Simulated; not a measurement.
# Bi2I2Cd2Se4, PBE: a self-consistent calculation at fixed positions

Program: an electronic-structure code (development build), plane waves with its own PAW datasets. The cell is a crystal's, with a point defect. It was generated, and needn't be a real material.

## Input

Lengths are in Å, energies in eV and positions fractional. Keys for the starting density, mixing and convergence are left out.

```yaml
crystal:
  lattice:
    - [-0.02412, 4.118644, 0.043637]
    - [6.535763, -2.098618, 0.034665]
    - [0.065249, -0.106993, -10.188781]
  atoms:
    - { symbol: Bi, position: [0.353301, 0.625083, 0.286753] }
    - { symbol: I, position: [0.743294, 0.470112, 0.683576] }
    - { symbol: Cd, position: [0.971929, 0.009018, 0.492561] }
    - { symbol: Cd, position: [0.023875, 0.977382, 0.031132] }
    - { symbol: I, position: [0.276136, 0.70063, 0.93052] }
    - { symbol: Bi, position: [0.619951, 0.272806, 0.075463] }
    - { symbol: Se, position: [0.909965, 0.84333, 0.263736] }
    - { symbol: Se, position: [0.089215, 0.180417, 0.724364] }
    - { symbol: Se, position: [0.333986, 0.71899, 0.536901] }
    - { symbol: Se, position: [0.622861, 0.301311, 0.4181] }
kpoints:
  mp_grid: { grid: [5, 3, 2], shift: [0.0, 0.0, 0.5] }
magnetization:
  spin_polarized: false
scf:
  occupations: { method: fermi_dirac }
  lower_state_search: "off"
hamiltonian:
  pseudopotentials: { kind: paw }
  xc: pbe
basis:
  ecutwfc: 420
```

## Result

- Free energy: -78201.7054 eV per cell, -7820.1705 eV per atom (its zero depends on the PAW datasets)
- Energy extrapolated to zero smearing: -78201.6200 eV per cell
- Valence electrons: 168
- k-points at the start of the run: 15
- Spin: not polarised

Electrons near each atom are the smooth valence density's integral over a sphere (radii in Å: Bi 1.40, I 1.40, Cd 1.40, Se 1.40). The spheres may overlap, only waves up to 11 Å⁻¹ are summed, and the values aren't ionic charges.

| Atom | Electrons |
|---|---|
| Bi 1 | 12.97 |
| I 2 | 14.95 |
| Cd 3 | 18.74 |
| Cd 4 | 18.88 |
| I 5 | 15.12 |
| Bi 6 | 12.77 |
| Se 7 | 15.43 |
| Se 8 | 14.86 |
| Se 9 | 14.99 |
| Se 10 | 14.86 |

Long-wave Fourier components of the smooth valence density, as its integral over the cell times exp(-iG·r), in electrons:

| h k l | d, Å | Re | Im |
|---|---|---|---|
| 0 0 1 | 10.187 | -15.2 | -7.32 |
| 0 1 0 | 6.524 | 12.8 | 8.66 |
| 0 1 -1 | 5.500 | -7.74 | 13.5 |
| 0 1 1 | 5.488 | 20.8 | -6.46 |
| 0 0 2 | 5.094 | 21.8 | -5.07 |
| 0 1 -2 | 4.019 | 35.7 | 6.73 |
| 0 1 2 | 4.010 | 14.2 | 0.20 |
| 1 -1 0 | 3.940 | 17.5 | -6.97 |
| 1 0 0 | 3.913 | 20.8 | -2.67 |
| 1 -1 -1 | 3.699 | 2.61 | 0.08 |
| 1 0 -1 | 3.679 | -4.66 | -15.9 |
| 1 -1 1 | 3.651 | -8.51 | -12.4 |
| 1 0 1 | 3.628 | 13.5 | -2.73 |
| 0 0 3 | 3.396 | 17.2 | -7.96 |

This state isn't known to be the ground state.
